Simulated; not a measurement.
# Cr2O4, PBEsol: a self-consistent calculation at fixed positions

Program: an electronic-structure code (development build), plane waves with its own PAW datasets. The cell is a known structure type with other elements put in, at an estimated volume. It was generated, and needn't be a real material.

## Input

Lengths are in Å, energies in eV and positions fractional. Keys for the starting density, mixing and convergence are left out.

```yaml
crystal:
  lattice:
    - [4.45201855, 0.0, 0.0]
    - [0.0, 4.45201855, 0.0]
    - [0.0, 0.0, 2.92654186]
  atoms:
    - { symbol: Cr, position: [0.0, 0.0, 0.0], spin: 2.0 }
    - { symbol: Cr, position: [0.5, 0.5, 0.5], spin: 2.0 }
    - { symbol: O, position: [0.304, 0.304, 0.0] }
    - { symbol: O, position: [0.696, 0.696, 0.0] }
    - { symbol: O, position: [0.804, 0.196, 0.5] }
    - { symbol: O, position: [0.196, 0.804, 0.5] }
kpoints:
  mp_grid: { grid: [4, 4, 6], shift: [0.5, 0.5, 0.5] }
magnetization:
  spin_polarized: true
scf:
  occupations: { method: fermi_dirac }
hamiltonian:
  pseudopotentials: { kind: paw }
  xc: pbesol
basis:
  ecutwfc: 420
```

## Result

- Free energy: -8943.3062 eV per cell, -1490.5510 eV per atom (its zero depends on the PAW datasets)
- Energy extrapolated to zero smearing: -8943.2761 eV per cell
- Valence electrons: 52
- k-points at the start of the run: 9
- Spin: collinear
- Total spin moment of the cell: about 4.0 μB

Electrons near each atom are the smooth valence density's integral over a sphere (radii in Å: Cr 1.40, O 0.95). The spheres may overlap, only waves up to 11 Å⁻¹ are summed, and the values aren't ionic charges. The spin moments are the program's own, from other spheres that don't overlap.

| Atom | Electrons | Spin moment, μB |
|---|---|---|
| Cr 1 | 14.61 | 1.74 |
| Cr 2 | 14.61 | 1.74 |
| O 3 | 5.70 | -0.07 |
| O 4 | 5.70 | -0.07 |
| O 5 | 5.70 | -0.07 |
| O 6 | 5.70 | -0.07 |

Long-wave Fourier components of the smooth valence density, as its integral over the cell times exp(-iG·r), in electrons:

| h k l | d, Å | Re | Im |
|---|---|---|---|
| 1 1 0 | 3.148 | 20.9 | 0.00 |
| 1 -1 0 | 3.148 | 20.9 | 0.00 |
| 0 1 1 | 2.446 | 10.8 | 0.00 |
| 0 1 -1 | 2.446 | 10.8 | 0.00 |
| 1 0 1 | 2.446 | 10.8 | 0.00 |
| 1 0 -1 | 2.446 | 10.8 | 0.00 |
| 0 2 0 | 2.226 | 4.02 | 0.00 |
| 2 0 0 | 2.226 | 4.02 | 0.00 |
| 1 1 1 | 2.143 | -11.6 | 0.00 |
| 1 1 -1 | 2.143 | -11.6 | 0.00 |
| 1 -1 1 | 2.143 | 11.6 | 0.00 |
| 1 -1 -1 | 2.143 | 11.6 | 0.00 |
| 1 2 0 | 1.991 | 7.10 | 0.00 |
| 1 -2 0 | 1.991 | -7.10 | 0.00 |

This state isn't known to be the ground state.
